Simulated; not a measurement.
# Sr2B4Ir4, PBE: a self-consistent calculation at fixed positions

Program: an electronic-structure code (development build), plane waves with its own PAW datasets. The cell is strained, with displaced atoms. It was generated, and needn't be a real material.

## Input

Lengths are in Å, energies in eV and positions fractional. Keys for the starting density, mixing and convergence are left out.

```yaml
crystal:
  lattice:
    - [0.000816, 4.685593, 3.003324]
    - [-0.031502, -4.682108, 2.997886]
    - [5.359996, 0.016683, -3.027903]
  atoms:
    - { symbol: Sr, position: [0.944059, 0.982902, 0.995525] }
    - { symbol: Sr, position: [0.737032, 0.274113, 0.491346] }
    - { symbol: B, position: [0.336484, 0.693298, 0.02245] }
    - { symbol: B, position: [0.700013, 0.353104, 0.033584] }
    - { symbol: B, position: [0.403774, 0.527197, 0.430337] }
    - { symbol: B, position: [0.056041, 0.942057, 0.526971] }
    - { symbol: Ir, position: [0.382698, 0.349003, 0.712329] }
    - { symbol: Ir, position: [0.65422, 0.628, 0.241487] }
    - { symbol: Ir, position: [0.392182, 0.897675, 0.793482] }
    - { symbol: Ir, position: [0.16244, 0.659777, 0.262496] }
kpoints:
  mp_grid: { grid: [4, 4, 4], shift: [0.5, 0.0, 0.5] }
magnetization:
  spin_polarized: false
scf:
  occupations: { method: fermi_dirac }
  lower_state_search: "off"
hamiltonian:
  pseudopotentials: { kind: paw }
  xc: pbe
basis:
  ecutwfc: 420
```

## Result

- Free energy: -55456.8781 eV per cell, -5545.6878 eV per atom (its zero depends on the PAW datasets)
- Energy extrapolated to zero smearing: -55456.8376 eV per cell
- Valence electrons: 100
- k-points at the start of the run: 32
- Spin: not polarised

Electrons near each atom are the smooth valence density's integral over a sphere (radii in Å: Sr 1.40, B 1.15, Ir 1.40). The spheres may overlap, only waves up to 11 Å⁻¹ are summed, and the values aren't ionic charges.

| Atom | Electrons |
|---|---|
| Sr 1 | 8.21 |
| Sr 2 | 8.22 |
| B 3 | 3.23 |
| B 4 | 3.45 |
| B 5 | 3.15 |
| B 6 | 3.25 |
| Ir 7 | 16.32 |
| Ir 8 | 16.72 |
| Ir 9 | 16.26 |
| Ir 10 | 16.49 |

Long-wave Fourier components of the smooth valence density, as its integral over the cell times exp(-iG·r), in electrons:

| h k l | d, Å | Re | Im |
|---|---|---|---|
| 0 0 1 | 5.344 | 0.35 | -2.46 |
| 1 -1 0 | 4.684 | 0.05 | -5.22 |
| 0 1 -1 | 4.588 | -12.6 | -9.89 |
| 1 0 -1 | 4.579 | -13.1 | 16.4 |
| 1 0 0 | 4.562 | -16.6 | -10.3 |
| 0 1 0 | 4.545 | -9.84 | 13.3 |
| 1 -1 1 | 3.535 | 3.46 | 3.47 |
| 1 -1 -1 | 3.510 | 0.42 | 2.45 |
| 1 1 -1 | 3.001 | -0.08 | 1.73 |
| 0 1 -2 | 2.928 | 20.1 | -21.9 |
| 1 0 -2 | 2.919 | 14.2 | 16.3 |
| 1 0 1 | 2.906 | 14.2 | -13.5 |
| 0 1 1 | 2.895 | 24.0 | 22.5 |
| 1 -2 1 | 2.687 | -8.25 | -3.10 |

This state isn't known to be the ground state.
